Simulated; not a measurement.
# LuH2, r2SCAN with spin-orbit coupling: a self-consistent calculation at fixed positions

Program: an electronic-structure code (development build), plane waves with its own PAW datasets. The cell matches entry 9009021 of the Crystallography Open Database, at 1.047 times its volume per atom.

## Input

Lengths are in Å, energies in eV and positions fractional. Keys for the starting density, mixing and convergence are left out.

```yaml
crystal:
  lattice:
    - [0.0, 2.555109, 2.555109]
    - [2.555109, 0.0, 2.555109]
    - [2.555109, 2.555109, 0.0]
  atoms:
    - { symbol: Lu, position: [0.0, 0.0, 0.0] }
    - { symbol: H, position: [0.25, 0.25, 0.25] }
    - { symbol: H, position: [0.75, 0.75, 0.75] }
kpoints:
  mp_grid: { grid: [6, 6, 6], shift: [0.0, 0.0, 0.0] }
magnetization:
  noncollinear: true
  spin_orbit: true
scf:
  occupations: { method: fermi_dirac, width: 0.0244 }
hamiltonian:
  pseudopotentials: { kind: paw_fr }
  xc: r2scan
basis:
  ecutwfc: 500
```

## Result

- Free energy: -14753.0176 eV per cell, -4917.6725 eV per atom (its zero depends on the PAW datasets)
- Energy extrapolated to zero smearing: -14753.0165 eV per cell
- Valence electrons: 27
- k-points at the start of the run: 16
- Spin: spinor wavefunctions, with every site's spin moment under 0.01 μB

Electrons near each atom are the smooth valence density's integral over a sphere (radii in Å: Lu 1.40, H 0.66). The spheres may overlap, only waves up to 11 Å⁻¹ are summed, and the values aren't ionic charges.

| Atom | Electrons |
|---|---|
| Lu 1 | 22.87 |
| H 2 | 0.70 |
| H 3 | 0.70 |

Long-wave Fourier components of the smooth valence density, as its integral over the cell times exp(-iG·r), in electrons:

| h k l | d, Å | Re | Im |
|---|---|---|---|
| 0 0 1 | 2.950 | 17.0 | 0.00 |
| 0 1 0 | 2.950 | 17.0 | 0.00 |
| 1 0 0 | 2.950 | 17.0 | 0.00 |
| 1 1 1 | 2.950 | 17.0 | 0.00 |
| 0 1 1 | 2.555 | 14.2 | 0.00 |
| 1 0 1 | 2.555 | 14.2 | 0.00 |
| 1 1 0 | 2.555 | 14.2 | 0.00 |
| 0 1 -1 | 1.807 | 12.1 | 0.00 |
| 1 0 -1 | 1.807 | 12.1 | 0.00 |
| 1 1 2 | 1.807 | 12.1 | 0.00 |
| 1 -1 0 | 1.807 | 12.1 | 0.00 |
| 1 2 1 | 1.807 | 12.1 | 0.00 |
| 2 1 1 | 1.807 | 12.1 | 0.00 |
| 0 1 2 | 1.541 | 8.97 | 0.00 |

This state isn't known to be the ground state.
